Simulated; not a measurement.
# Cu2Sb4, PBE: a self-consistent calculation at fixed positions

Program: an electronic-structure code (development build), plane waves with its own PAW datasets. The cell is a known structure type with other elements put in, then strained and with its atoms displaced. It was generated, and needn't be a real material.

## Input

Lengths are in Å, energies in eV and positions fractional. Keys for the starting density, mixing and convergence are left out.

```yaml
crystal:
  lattice:
    - [-0.005471, 5.125863, 5.103805]
    - [5.133632, 0.002121, 5.096213]
    - [5.130007, 5.114647, 0.005746]
  atoms:
    - { symbol: Cu, position: [0.02711, 0.988167, 0.003262] }
    - { symbol: Cu, position: [0.253359, 0.235373, 0.2661] }
    - { symbol: Sb, position: [0.121889, 0.167619, 0.099799] }
    - { symbol: Sb, position: [0.603799, 0.141757, 0.115496] }
    - { symbol: Sb, position: [0.099768, 0.156334, 0.610054] }
    - { symbol: Sb, position: [0.107856, 0.631298, 0.154377] }
kpoints:
  mp_grid: { grid: [3, 3, 3], shift: [0.0, 0.5, 0.5] }
magnetization:
  spin_polarized: false
scf:
  occupations: { method: fermi_dirac }
  lower_state_search: "off"
hamiltonian:
  pseudopotentials: { kind: paw }
  xc: pbe
basis:
  ecutwfc: 420
```

## Result

- Free energy: -39179.3389 eV per cell, -6529.8898 eV per atom (its zero depends on the PAW datasets)
- Energy extrapolated to zero smearing: -39179.2645 eV per cell
- Valence electrons: 98
- k-points at the start of the run: 14
- Spin: not polarised

Electrons near each atom are the smooth valence density's integral over a sphere (radii in Å: Cu 1.40, Sb 1.40). The spheres may overlap, only waves up to 11 Å⁻¹ are summed, and the values aren't ionic charges.

| Atom | Electrons |
|---|---|
| Cu 1 | 19.44 |
| Cu 2 | 20.09 |
| Sb 3 | 13.30 |
| Sb 4 | 13.29 |
| Sb 5 | 13.39 |
| Sb 6 | 13.29 |

Long-wave Fourier components of the smooth valence density, as its integral over the cell times exp(-iG·r), in electrons:

| h k l | d, Å | Re | Im |
|---|---|---|---|
| 1 0 0 | 5.918 | 36.2 | -37.1 |
| 1 1 1 | 5.909 | 34.8 | 34.5 |
| 0 1 0 | 5.906 | 31.8 | -38.3 |
| 0 0 1 | 5.901 | 33.0 | -36.1 |
| 0 1 1 | 5.135 | 2.03 | 0.80 |
| 1 0 1 | 5.119 | -4.34 | -1.56 |
| 1 1 0 | 5.097 | -4.64 | -2.53 |
| 1 -1 0 | 3.628 | 30.3 | -3.08 |
| 1 1 2 | 3.622 | 30.8 | -7.93 |
| 1 0 -1 | 3.618 | 30.8 | -0.96 |
| 1 2 1 | 3.617 | 32.1 | 3.80 |
| 2 1 1 | 3.617 | 30.7 | -4.72 |
| 0 1 -1 | 3.607 | 30.4 | 0.16 |
| 1 -1 -1 | 3.096 | 6.49 | -4.70 |

This state isn't known to be the ground state.
